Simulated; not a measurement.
# Fe4C4O12, PBE +U: a self-consistent calculation at fixed positions

Program: an electronic-structure code (development build), plane waves with its own PAW datasets. The cell matches entry 1548824 of the Crystallography Open Database, at 0.990 times its volume per atom.

## Input

Lengths are in Å, energies in eV and positions fractional. Keys for the starting density, mixing and convergence are left out.

```yaml
crystal:
  lattice:
    - [0.0, 2.70079936, 10.25143346]
    - [-2.33896273, -1.35039968, 10.25143346]
    - [2.33896273, -1.35039968, 10.25143346]
  atoms:
    - { symbol: Fe, position: [0.0, 0.0, 0.0], spin: 4.0 }
    - { symbol: Fe, position: [0.5, 0.5, 0.5], spin: 4.0 }
    - { symbol: Fe, position: [0.25, 0.25, 0.25], spin: -4.0 }
    - { symbol: Fe, position: [0.75, 0.75, 0.75], spin: -4.0 }
    - { symbol: C, position: [0.125, 0.125, 0.125] }
    - { symbol: C, position: [0.625, 0.625, 0.625] }
    - { symbol: C, position: [0.375, 0.375, 0.375] }
    - { symbol: C, position: [0.875, 0.875, 0.875] }
    - { symbol: O, position: [0.125, 0.8506, 0.3994] }
    - { symbol: O, position: [0.625, 0.3506, 0.8994] }
    - { symbol: O, position: [0.3994, 0.125, 0.8506] }
    - { symbol: O, position: [0.8994, 0.625, 0.3506] }
    - { symbol: O, position: [0.3506, 0.8994, 0.625] }
    - { symbol: O, position: [0.8506, 0.3994, 0.125] }
    - { symbol: O, position: [0.375, 0.6494, 0.1006] }
    - { symbol: O, position: [0.875, 0.1494, 0.6006] }
    - { symbol: O, position: [0.1006, 0.375, 0.6494] }
    - { symbol: O, position: [0.6006, 0.875, 0.1494] }
    - { symbol: O, position: [0.1494, 0.6006, 0.875] }
    - { symbol: O, position: [0.6494, 0.1006, 0.375] }
kpoints:
  mp_grid: { grid: [5, 5, 5], shift: [0.0, 0.0, 0.0] }
magnetization:
  spin_polarized: true
scf:
  occupations: { method: fermi_dirac, width: 0.1194 }
hamiltonian:
  pseudopotentials: { kind: paw }
  xc: pbe
  hubbard:
    projectors: all-electron-ortho-atomic
    sites: [{ species: Fe, l: d, u_eff: 4.08 }]
total_charge: 1
basis:
  ecutwfc: 420
```

## Result

- Free energy: -25734.0472 eV per cell, -1286.7024 eV per atom (its zero depends on the PAW datasets)
- Energy extrapolated to zero smearing: -25733.9155 eV per cell
- Valence electrons: 151
- k-points at the start of the run: 63 (the crystal's symmetry wasn't imposed)
- Spin: collinear
- Total spin moment of the cell: about 0.0 μB

Electrons near each atom are the smooth valence density's integral over a sphere (radii in Å: Fe 1.40, C 1.06, O 0.95). The spheres may overlap, only waves up to 11 Å⁻¹ are summed, and the values aren't ionic charges. The spin moments are the program's own, from other spheres that don't overlap.

| Atom | Electrons | Spin moment, μB |
|---|---|---|
| Fe 1 | 15.15 | 3.65 |
| Fe 2 | 15.15 | 3.65 |
| Fe 3 | 15.15 | -3.65 |
| Fe 4 | 15.15 | -3.65 |
| C 5 | 5.97 | 0.00 |
| C 6 | 5.97 | 0.00 |
| C 7 | 5.97 | 0.00 |
| C 8 | 5.97 | 0.00 |
| O 9 | 5.98 | 0.00 |
| O 10 | 5.98 | 0.00 |
| O 11 | 5.98 | 0.00 |
| O 12 | 5.98 | 0.00 |
| O 13 | 5.98 | 0.00 |
| O 14 | 5.98 | 0.00 |
| O 15 | 5.98 | 0.00 |
| O 16 | 5.98 | 0.00 |
| O 17 | 5.98 | 0.00 |
| O 18 | 5.98 | 0.00 |
| O 19 | 5.98 | 0.00 |
| O 20 | 5.98 | 0.00 |

Long-wave Fourier components of the smooth valence density, as its integral over the cell times exp(-iG·r), in electrons:

| h k l | d, Å | Re | Im |
|---|---|---|---|
| 1 1 2 | 3.584 | 25.8 | 0.00 |
| 1 2 1 | 3.584 | 25.7 | 0.00 |
| 2 1 1 | 3.584 | 25.8 | 0.00 |
| 3 2 3 | 2.789 | 62.4 | 0.00 |
| 3 3 2 | 2.789 | 62.1 | 0.00 |
| 2 3 3 | 2.789 | 62.1 | 0.00 |
| 4 4 4 | 2.563 | -13.4 | 0.00 |
| 3 3 4 | 2.450 | 0.20 | 0.00 |
| 4 3 3 | 2.450 | -0.20 | 0.00 |
| 0 1 -1 | 2.339 | 25.5 | 0.00 |
| 1 0 -1 | 2.339 | 25.5 | 0.00 |
| 1 -1 0 | 2.339 | 25.5 | 0.00 |
| 2 1 3 | 2.128 | -29.8 | 0.00 |
| 2 3 1 | 2.128 | 29.9 | 0.00 |

This state isn't known to be the ground state.
